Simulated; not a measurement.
# Lu12Sb4Fe2, r2SCAN: a self-consistent calculation at fixed positions

Program: an electronic-structure code (development build), plane waves with its own PAW datasets. The cell is disordered. It was generated, and needn't be a real material.

## Input

Lengths are in Å, energies in eV and positions fractional. Keys for the starting density, mixing and convergence are left out.

```yaml
crystal:
  lattice:
    - [7.777455, 0.678337, -0.057396]
    - [0.494381, 8.166641, -0.118045]
    - [1.835871, 0.730652, 7.120647]
  atoms:
    - { symbol: Lu, position: [0.547763, 0.729033, 0.052557], spin: 0.0 }
    - { symbol: Lu, position: [0.85931, 0.333233, 0.125092], spin: 0.0 }
    - { symbol: Lu, position: [0.086112, 0.893058, 0.312118], spin: 0.0 }
    - { symbol: Lu, position: [0.953379, 0.898472, 0.841128], spin: 0.0 }
    - { symbol: Lu, position: [0.756815, 0.12565, 0.52256], spin: 0.0 }
    - { symbol: Lu, position: [0.331761, 0.995034, 0.831001], spin: 0.0 }
    - { symbol: Sb, position: [0.953631, 0.65333, 0.146101], spin: 0.0 }
    - { symbol: Sb, position: [0.799737, 0.753506, 0.591794], spin: 0.0 }
    - { symbol: Sb, position: [0.235159, 0.256841, 0.080632], spin: 0.0 }
    - { symbol: Sb, position: [0.705253, 0.882302, 0.291944], spin: 0.0 }
    - { symbol: Lu, position: [0.601997, 0.122444, 0.017003], spin: 0.0 }
    - { symbol: Lu, position: [0.276011, 0.621462, 0.848634], spin: 0.0 }
    - { symbol: Lu, position: [0.338581, 0.113603, 0.413562], spin: 0.0 }
    - { symbol: Lu, position: [0.094079, 0.363589, 0.697669], spin: 0.0 }
    - { symbol: Lu, position: [0.254435, 0.521341, 0.29672], spin: 0.0 }
    - { symbol: Lu, position: [0.679188, 0.450167, 0.769734], spin: 0.0 }
    - { symbol: Fe, position: [0.461973, 0.37416, 0.545979], spin: 4.0 }
    - { symbol: Fe, position: [0.665281, 0.577024, 0.368413], spin: 4.0 }
kpoints:
  mp_grid: { grid: [3, 3, 3], shift: [0.5, 0.0, 0.0] }
magnetization:
  spin_polarized: true
scf:
  occupations: { method: fermi_dirac }
hamiltonian:
  pseudopotentials: { kind: paw }
  xc: r2scan
basis:
  ecutwfc: 500
```

## Result

- Free energy: -211887.9250 eV per cell, -11771.5514 eV per atom (its zero depends on the PAW datasets)
- Energy extrapolated to zero smearing: -211887.6636 eV per cell
- Valence electrons: 392
- k-points at the start of the run: 14
- Spin: collinear

Electrons near each atom are the smooth valence density's integral over a sphere (radii in Å: Lu 1.40, Sb 1.40, Fe 1.40). The spheres may overlap, only waves up to 11 Å⁻¹ are summed, and the values aren't ionic charges. The spin moments are the program's own, from other spheres that don't overlap.

| Atom | Electrons | Spin moment, μB |
|---|---|---|
| Lu 1 | 23.02 | -0.04 |
| Lu 2 | 22.97 | -0.03 |
| Lu 3 | 22.99 | 0.01 |
| Lu 4 | 22.97 | -0.03 |
| Lu 5 | 22.96 | -0.10 |
| Lu 6 | 22.98 | 0.00 |
| Sb 7 | 13.62 | 0.00 |
| Sb 8 | 13.41 | -0.01 |
| Sb 9 | 13.44 | 0.01 |
| Sb 10 | 13.62 | -0.02 |
| Lu 11 | 23.09 | -0.01 |
| Lu 12 | 23.00 | -0.11 |
| Lu 13 | 23.00 | -0.13 |
| Lu 14 | 22.91 | -0.06 |
| Lu 15 | 23.01 | -0.09 |
| Lu 16 | 23.04 | -0.11 |
| Fe 17 | 15.48 | 2.60 |
| Fe 18 | 15.65 | 2.50 |

Long-wave Fourier components of the smooth valence density, as its integral over the cell times exp(-iG·r), in electrons:

| h k l | d, Å | Re | Im |
|---|---|---|---|
| 0 1 0 | 8.076 | -3.09 | -4.88 |
| 1 0 0 | 7.500 | -9.51 | 4.34 |
| 0 0 1 | 7.141 | 16.2 | -4.95 |
| 1 0 1 | 5.924 | 0.08 | -5.15 |
| 1 1 0 | 5.880 | -1.47 | 18.1 |
| 0 1 1 | 5.534 | 11.3 | 18.4 |
| 0 1 -1 | 5.183 | -12.2 | 25.8 |
| 1 -1 0 | 5.178 | 7.23 | -9.21 |
| 1 1 1 | 5.174 | 7.37 | -8.82 |
| 1 0 -1 | 4.649 | -7.95 | -0.89 |
| 1 -1 1 | 4.459 | -33.4 | 12.8 |
| 1 1 -1 | 4.092 | -5.90 | -37.5 |
| 0 2 0 | 4.038 | 20.0 | 2.76 |
| 1 -1 -1 | 3.968 | -43.9 | 18.9 |

This state isn't known to be the ground state.
